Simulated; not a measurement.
# Si2CeIr2, r2SCAN: a self-consistent calculation at fixed positions

Program: an electronic-structure code (development build), plane waves with its own PAW datasets. The cell is a known structure type with other elements put in, at an estimated volume. It was generated, and needn't be a real material.

## Input

Lengths are in Å, energies in eV and positions fractional. Keys for the starting density, mixing and convergence are left out.

```yaml
crystal:
  lattice:
    - [0.0, 4.119843, 0.0]
    - [4.119843, 0.0, 0.0]
    - [2.059922, 2.059922, -5.045153]
  atoms:
    - { symbol: Si, position: [0.375, 0.375, 0.25] }
    - { symbol: Si, position: [0.625, 0.625, 0.75] }
    - { symbol: Ce, position: [0.0, 0.0, 0.0] }
    - { symbol: Ir, position: [0.75, 0.25, 0.5] }
    - { symbol: Ir, position: [0.25, 0.75, 0.5] }
kpoints:
  mp_grid: { grid: [5, 5, 4], shift: [0.5, 0.5, 0.5] }
magnetization:
  spin_polarized: false
scf:
  occupations: { method: fermi_dirac }
  lower_state_search: "off"
hamiltonian:
  pseudopotentials: { kind: paw }
  xc: r2scan
basis:
  ecutwfc: 500
```

## Result

- Free energy: -31770.8925 eV per cell, -6354.1785 eV per atom (its zero depends on the PAW datasets)
- Energy extrapolated to zero smearing: -31770.8174 eV per cell
- Valence electrons: 54
- k-points at the start of the run: 30
- Spin: not polarised

Electrons near each atom are the smooth valence density's integral over a sphere (radii in Å: Si 1.40, Ce 1.40, Ir 1.40). The spheres may overlap, only waves up to 11 Å⁻¹ are summed, and the values aren't ionic charges.

| Atom | Electrons |
|---|---|
| Si 1 | 3.97 |
| Si 2 | 3.97 |
| Ce 3 | 9.30 |
| Ir 4 | 16.27 |
| Ir 5 | 16.27 |

Long-wave Fourier components of the smooth valence density, as its integral over the cell times exp(-iG·r), in electrons:

| h k l | d, Å | Re | Im |
|---|---|---|---|
| 0 0 1 | 5.045 | -19.6 | 0.00 |
| 0 1 0 | 3.814 | 3.80 | 0.00 |
| 0 1 1 | 3.814 | 3.80 | 0.00 |
| 1 0 0 | 3.814 | 3.80 | 0.00 |
| 1 0 1 | 3.814 | 3.80 | 0.00 |
| 1 1 1 | 2.913 | -13.2 | 0.00 |
| 1 -1 0 | 2.913 | -13.2 | 0.00 |
| 0 1 2 | 2.605 | 4.33 | 0.00 |
| 0 1 -1 | 2.605 | 4.33 | 0.00 |
| 1 0 2 | 2.605 | 4.33 | 0.00 |
| 1 0 -1 | 2.605 | 4.33 | 0.00 |
| 1 1 0 | 2.523 | 19.5 | 0.00 |
| 1 1 2 | 2.523 | 19.5 | 0.00 |
| 1 -1 1 | 2.523 | 19.5 | 0.00 |

This state isn't known to be the ground state.
